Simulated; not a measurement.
# I6Tl2Pb2, BLYP: a self-consistent calculation at fixed positions

Program: an electronic-structure code (development build), plane waves with its own PAW datasets. The cell is strained, with displaced atoms. It was generated, and needn't be a real material.

## Input

Lengths are in Å, energies in eV and positions fractional. Keys for the starting density, mixing and convergence are left out.

```yaml
crystal:
  lattice:
    - [4.525743, 0.070434, 0.030516]
    - [2.14953, -7.459315, -0.160547]
    - [-0.078232, -0.280083, -11.655027]
  atoms:
    - { symbol: I, position: [0.94187, 0.167496, 0.743852] }
    - { symbol: I, position: [0.138666, 0.835243, 0.231225] }
    - { symbol: Tl, position: [0.25095, 0.548845, 0.767966] }
    - { symbol: Tl, position: [0.733108, 0.495997, 0.264945] }
    - { symbol: I, position: [0.606264, 0.747969, 0.921695] }
    - { symbol: I, position: [0.363411, 0.317442, 0.441917] }
    - { symbol: I, position: [0.351157, 0.315589, 0.075504] }
    - { symbol: I, position: [0.618769, 0.673605, 0.59088] }
    - { symbol: Pb, position: [0.033109, 0.996099, 0.0038] }
    - { symbol: Pb, position: [0.005783, 0.978396, 0.458163] }
kpoints:
  mp_grid: { grid: [4, 3, 2], shift: [0.5, 0.5, 0.0] }
magnetization:
  spin_polarized: false
scf:
  occupations: { method: fermi_dirac, width: 0.0256 }
  lower_state_search: "off"
hamiltonian:
  pseudopotentials: { kind: paw }
  xc: blyp
basis:
  ecutwfc: 420
```

## Result

- Free energy: -92002.7044 eV per cell, -9200.2704 eV per atom (its zero depends on the PAW datasets)
- Energy extrapolated to zero smearing: -92002.7044 eV per cell
- Valence electrons: 156
- k-points at the start of the run: 12
- Spin: not polarised

Electrons near each atom are the smooth valence density's integral over a sphere (radii in Å: I 1.40, Tl 1.40, Pb 1.40). The spheres may overlap, only waves up to 11 Å⁻¹ are summed, and the values aren't ionic charges.

| Atom | Electrons |
|---|---|
| I 1 | 15.09 |
| I 2 | 15.19 |
| Tl 3 | 11.21 |
| Tl 4 | 11.19 |
| I 5 | 15.15 |
| I 6 | 15.09 |
| I 7 | 15.10 |
| I 8 | 15.11 |
| Pb 9 | 11.91 |
| Pb 10 | 11.81 |

Long-wave Fourier components of the smooth valence density, as the integral over the cell of the density times exp(-iG·r), in electrons:

| h k l | d, Å | Re | Im |
|---|---|---|---|
| 0 0 1 | 11.645 | 1.94 | -0.30 |
| 0 1 0 | 7.486 | -2.32 | 5.70 |
| 0 1 1 | 6.436 | 4.29 | 1.96 |
| 0 1 -1 | 6.166 | 9.65 | 5.33 |
| 0 0 2 | 5.822 | 5.04 | 1.66 |
| 0 1 2 | 4.705 | 12.6 | 0.23 |
| 0 1 -2 | 4.494 | 15.5 | -9.20 |
| 1 0 0 | 4.367 | 3.04 | -11.2 |
| 1 1 0 | 4.295 | 22.9 | -7.07 |
| 1 0 -1 | 4.124 | 13.7 | -3.86 |
| 1 0 1 | 4.055 | -11.9 | -6.57 |
| 1 1 1 | 4.032 | 10.1 | -4.13 |
| 1 1 -1 | 4.027 | -16.3 | 4.46 |
| 0 0 3 | 3.881 | -1.47 | -6.44 |

This state isn't known to be the ground state.
